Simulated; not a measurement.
# Si2Rh4Ce2, PBE +U: a self-consistent calculation at fixed positions

Program: an electronic-structure code (development build), plane waves with its own PAW datasets. The cell is strained, with displaced atoms. It was generated, and needn't be a real material.

## Input

Lengths are in Å, energies in eV and positions fractional. Keys for the starting density, mixing and convergence are left out.

```yaml
crystal:
  lattice:
    - [4.357473, 0.066942, -0.05911]
    - [2.031892, -8.803151, -0.013954]
    - [0.059493, 0.007158, -4.184809]
  atoms:
    - { symbol: Si, position: [0.333808, 0.354759, 0.739302] }
    - { symbol: Si, position: [0.67776, 0.636701, 0.260532] }
    - { symbol: Rh, position: [0.746686, 0.49868, 0.738173], spin: 1.0 }
    - { symbol: Rh, position: [0.215729, 0.505536, 0.242407], spin: -1.0 }
    - { symbol: Ce, position: [0.097189, 0.796643, 0.716079], spin: 1.0 }
    - { symbol: Ce, position: [0.898326, 0.201628, 0.222195], spin: -1.0 }
    - { symbol: Rh, position: [0.459671, 0.088085, 0.764069], spin: 1.0 }
    - { symbol: Rh, position: [0.554566, 0.911554, 0.230329], spin: -1.0 }
kpoints:
  mp_grid: { grid: [4, 2, 4], shift: [0.5, 0.5, 0.5] }
magnetization:
  spin_polarized: true
scf:
  occupations: { method: fermi_dirac }
hamiltonian:
  pseudopotentials: { kind: paw }
  xc: pbe
  hubbard:
    projectors: all-electron-ortho-atomic
    sites:
      - { species: Ce, l: f, u_eff: 7.41 }
      - { species: Rh, l: d, u_eff: 0.84 }
basis:
  ecutwfc: 420
```

## Result

- Free energy: -40037.7045 eV per cell, -5004.7131 eV per atom (its zero depends on the PAW datasets)
- Energy extrapolated to zero smearing: -40037.6399 eV per cell
- Valence electrons: 100
- k-points at the start of the run: 16
- Spin: collinear
- Total spin moment of the cell: about 0.0 μB

Electrons near each atom are the smooth valence density's integral over a sphere (radii in Å: Si 1.40, Rh 1.40, Ce 1.40). The spheres may overlap, only waves up to 11 Å⁻¹ are summed, and the values aren't ionic charges. The spin moments are the program's own, from other spheres that don't overlap.

| Atom | Electrons | Spin moment, μB |
|---|---|---|
| Si 1 | 3.64 | 0.00 |
| Si 2 | 3.73 | 0.00 |
| Rh 3 | 16.40 | 0.00 |
| Rh 4 | 16.38 | 0.00 |
| Ce 5 | 9.23 | 1.00 |
| Ce 6 | 9.23 | -0.99 |
| Rh 7 | 16.37 | 0.01 |
| Rh 8 | 16.33 | -0.01 |

Long-wave Fourier components of the smooth valence density, as its integral over the cell times exp(-iG·r), in electrons:

| h k l | d, Å | Re | Im |
|---|---|---|---|
| 0 1 0 | 8.833 | -2.96 | 0.37 |
| 0 2 0 | 4.417 | 26.1 | -0.89 |
| 1 0 0 | 4.260 | -13.5 | 1.70 |
| 1 1 0 | 4.197 | -18.2 | 1.16 |
| 0 0 1 | 4.184 | 1.92 | -0.04 |
| 0 1 -1 | 3.785 | -2.05 | -2.14 |
| 0 1 1 | 3.777 | 7.48 | -2.02 |
| 1 -1 0 | 3.556 | -19.4 | 0.12 |
| 1 2 0 | 3.449 | -16.1 | 0.78 |
| 0 2 -1 | 3.042 | -10.3 | -0.64 |
| 0 2 1 | 3.033 | 12.1 | -0.80 |
| 1 0 1 | 3.027 | -9.95 | -2.99 |
| 1 1 1 | 3.002 | 6.12 | 2.62 |
| 0 3 0 | 2.944 | -28.2 | 0.88 |

This state isn't known to be the ground state. An open f shell has many self-consistent states, and a run often ends in a higher one.
